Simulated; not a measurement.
# EuRbO2, PBE: a self-consistent calculation at fixed positions

Program: an electronic-structure code (development build), plane waves with its own PAW datasets. The cell is disordered. It was generated, and needn't be a real material.

## Input

Lengths are in Å, energies in eV and positions fractional. Keys for the starting density, mixing and convergence are left out.

```yaml
crystal:
  lattice:
    - [4.85544, -0.279719, 0.54531]
    - [0.841809, 4.242209, -0.330544]
    - [-0.352544, 0.782386, 3.741432]
  atoms:
    - { symbol: Eu, position: [0.197012, 0.809206, 0.145521] }
    - { symbol: Rb, position: [0.725467, 0.324026, 0.516883] }
    - { symbol: O, position: [0.710743, 0.78729, 0.886144] }
    - { symbol: O, position: [0.244863, 0.149499, 0.604056] }
kpoints:
  mp_grid: { grid: [4, 4, 5], shift: [0.0, 0.5, 0.5] }
magnetization:
  spin_polarized: false
scf:
  occupations: { method: fermi_dirac }
  lower_state_search: "off"
hamiltonian:
  pseudopotentials: { kind: paw }
  xc: pbe
basis:
  ecutwfc: 420
```

## Result

- Free energy: -13163.5840 eV per cell, -3290.8960 eV per atom (its zero depends on the PAW datasets)
- Energy extrapolated to zero smearing: -13163.1391 eV per cell
- Valence electrons: 38
- k-points at the start of the run: 40
- Spin: not polarised

Electrons near each atom are the smooth valence density's integral over a sphere (radii in Å: Eu 1.40, Rb 1.40, O 0.95). The spheres may overlap, only waves up to 11 Å⁻¹ are summed, and the values aren't ionic charges.

| Atom | Electrons |
|---|---|
| Eu 1 | 14.60 |
| Rb 2 | 7.60 |
| O 3 | 5.49 |
| O 4 | 5.54 |

Long-wave Fourier components of the smooth valence density, as its integral over the cell times exp(-iG·r), in electrons:

| h k l | d, Å | Re | Im |
|---|---|---|---|
| 1 0 0 | 4.854 | 2.07 | -6.01 |
| 0 1 0 | 4.277 | 6.29 | 7.04 |
| 0 0 1 | 3.816 | 1.38 | -1.94 |
| 1 1 0 | 3.435 | 6.49 | -5.08 |
| 1 -1 0 | 3.022 | -2.98 | -9.28 |
| 0 1 1 | 3.013 | 9.55 | 15.0 |
| 1 0 -1 | 3.012 | 9.37 | 0.47 |
| 1 0 1 | 2.988 | -6.11 | -5.82 |
| 0 1 -1 | 2.707 | -3.91 | 14.5 |
| 1 1 1 | 2.662 | 2.81 | -8.25 |
| 1 -1 -1 | 2.468 | 2.57 | -7.04 |
| 1 1 -1 | 2.457 | 0.07 | 12.9 |
| 2 0 0 | 2.427 | -16.1 | -7.78 |
| 1 -1 1 | 2.281 | -4.61 | 9.45 |

This state isn't known to be the ground state.
